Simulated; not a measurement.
# Cs2Au2Pr2, r2SCAN: a self-consistent calculation at fixed positions

Program: an electronic-structure code (development build), plane waves with its own PAW datasets. The cell is a known structure type with other elements put in, at an estimated volume. It was generated, and needn't be a real material.

## Input

Lengths are in Å, energies in eV and positions fractional. Keys for the starting density, mixing and convergence are left out.

```yaml
crystal:
  lattice:
    - [6.090001, 0.0, 0.0]
    - [0.0, 5.223222, 0.0]
    - [0.0, 0.0, 7.032279]
  atoms:
    - { symbol: Cs, position: [0.25, 0.5, 0.7107] }
    - { symbol: Cs, position: [0.75, 0.5, 0.2893] }
    - { symbol: Au, position: [0.0, 0.0, 0.0] }
    - { symbol: Au, position: [0.5, 0.0, 0.0] }
    - { symbol: Pr, position: [0.25, 0.0, 0.2907] }
    - { symbol: Pr, position: [0.75, 0.0, 0.7093] }
kpoints:
  mp_grid: { grid: [3, 4, 3], shift: [0.0, 0.5, 0.0] }
magnetization:
  spin_polarized: false
scf:
  occupations: { method: fermi_dirac }
  lower_state_search: standard
hamiltonian:
  pseudopotentials: { kind: paw }
  xc: r2scan
basis:
  ecutwfc: 500
```

## Result

- Free energy: -51590.1690 eV per cell, -8598.3615 eV per atom (its zero depends on the PAW datasets)
- Energy extrapolated to zero smearing: -51589.7299 eV per cell
- Valence electrons: 82
- k-points at the start of the run: 18 (the crystal's symmetry wasn't imposed)
- Spin: not polarised

Electrons near each atom are the smooth valence density's integral over a sphere (radii in Å: Cs 1.40, Au 1.40, Pr 1.40). The spheres may overlap, only waves up to 11 Å⁻¹ are summed, and the values aren't ionic charges.

| Atom | Electrons |
|---|---|
| Cs 1 | 6.70 |
| Cs 2 | 6.70 |
| Au 3 | 18.09 |
| Au 4 | 18.09 |
| Pr 5 | 10.66 |
| Pr 6 | 10.66 |

Long-wave Fourier components of the smooth valence density, as its integral over the cell times exp(-iG·r), in electrons:

| h k l | d, Å | Re | Im |
|---|---|---|---|
| 0 0 1 | 7.032 | 25.9 | 0.00 |
| 0 1 0 | 5.223 | 39.3 | 0.00 |
| 1 0 1 | 4.604 | -6.25 | 0.00 |
| 1 0 -1 | 4.604 | 6.25 | 0.00 |
| 0 1 1 | 4.193 | 27.7 | 0.00 |
| 0 1 -1 | 4.193 | 27.7 | 0.00 |
| 0 0 2 | 3.516 | 8.00 | 0.00 |
| 1 1 1 | 3.454 | -20.3 | 0.00 |
| 1 1 -1 | 3.454 | 20.3 | 0.00 |
| 1 -1 1 | 3.454 | -20.3 | 0.00 |
| 1 -1 -1 | 3.454 | 20.3 | 0.00 |
| 1 0 2 | 3.045 | 2.59 | 0.00 |
| 1 0 -2 | 3.045 | -2.59 | 0.00 |
| 2 0 0 | 3.045 | 6.26 | 0.00 |

This state isn't known to be the ground state.
